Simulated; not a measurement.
# TeSnBi, r2SCAN: a self-consistent calculation at fixed positions

Program: an electronic-structure code (development build), plane waves with its own PAW datasets. The cell is a known structure type with other elements put in, at an estimated volume. It was generated, and needn't be a real material.

## Input

Lengths are in Å, energies in eV and positions fractional. Keys for the starting density, mixing and convergence are left out.

```yaml
crystal:
  lattice:
    - [4.047939, 0.0, 0.0]
    - [-2.02397, 3.505622, 0.0]
    - [0.0, 0.0, 6.366237]
  atoms:
    - { symbol: Te, position: [0.6667, 0.3333, 0.4227] }
    - { symbol: Sn, position: [0.3333, 0.6667, 0.7214] }
    - { symbol: Bi, position: [0.0, 0.0, 0.0] }
kpoints:
  mp_grid: { grid: [5, 5, 3], shift: [0.0, 0.0, 0.5] }
magnetization:
  spin_polarized: false
scf:
  occupations: { method: gaussian, width: 0.0116 }
  lower_state_search: "off"
hamiltonian:
  pseudopotentials: { kind: paw }
  xc: r2scan
basis:
  ecutwfc: 500
```

## Result

- Free energy: -25444.0565 eV per cell, -8481.3522 eV per atom (its zero depends on the PAW datasets)
- Energy extrapolated to zero smearing: -25444.0562 eV per cell
- Valence electrons: 45
- k-points at the start of the run: 24
- Spin: not polarised

Electrons near each atom are the smooth valence density's integral over a sphere (radii in Å: Te 1.40, Sn 1.40, Bi 1.40). The spheres may overlap, only waves up to 11 Å⁻¹ are summed, and the values aren't ionic charges.

| Atom | Electrons |
|---|---|
| Te 1 | 14.06 |
| Sn 2 | 12.23 |
| Bi 3 | 12.85 |

Long-wave Fourier components of the smooth valence density, as its integral over the cell times exp(-iG·r), in electrons:

| h k l | d, Å | Re | Im |
|---|---|---|---|
| 0 0 1 | 6.366 | -1.78 | 5.38 |
| 0 1 0 | 3.506 | -0.72 | -1.26 |
| 1 0 0 | 3.506 | -0.72 | 1.26 |
| 1 -1 0 | 3.506 | -0.74 | -1.26 |
| 0 0 2 | 3.183 | 5.91 | 5.19 |
| 0 1 1 | 3.071 | 2.12 | 4.22 |
| 0 1 -1 | 3.071 | 24.0 | 7.90 |
| 1 0 1 | 3.071 | 24.0 | -7.90 |
| 1 0 -1 | 3.071 | 2.12 | -4.22 |
| 1 -1 1 | 3.071 | 2.13 | 4.22 |
| 1 -1 -1 | 3.071 | 24.0 | 7.90 |
| 0 1 2 | 2.357 | 13.8 | -10.7 |
| 0 1 -2 | 2.357 | -0.44 | -6.86 |
| 1 0 2 | 2.357 | -0.44 | 6.86 |

This state isn't known to be the ground state.
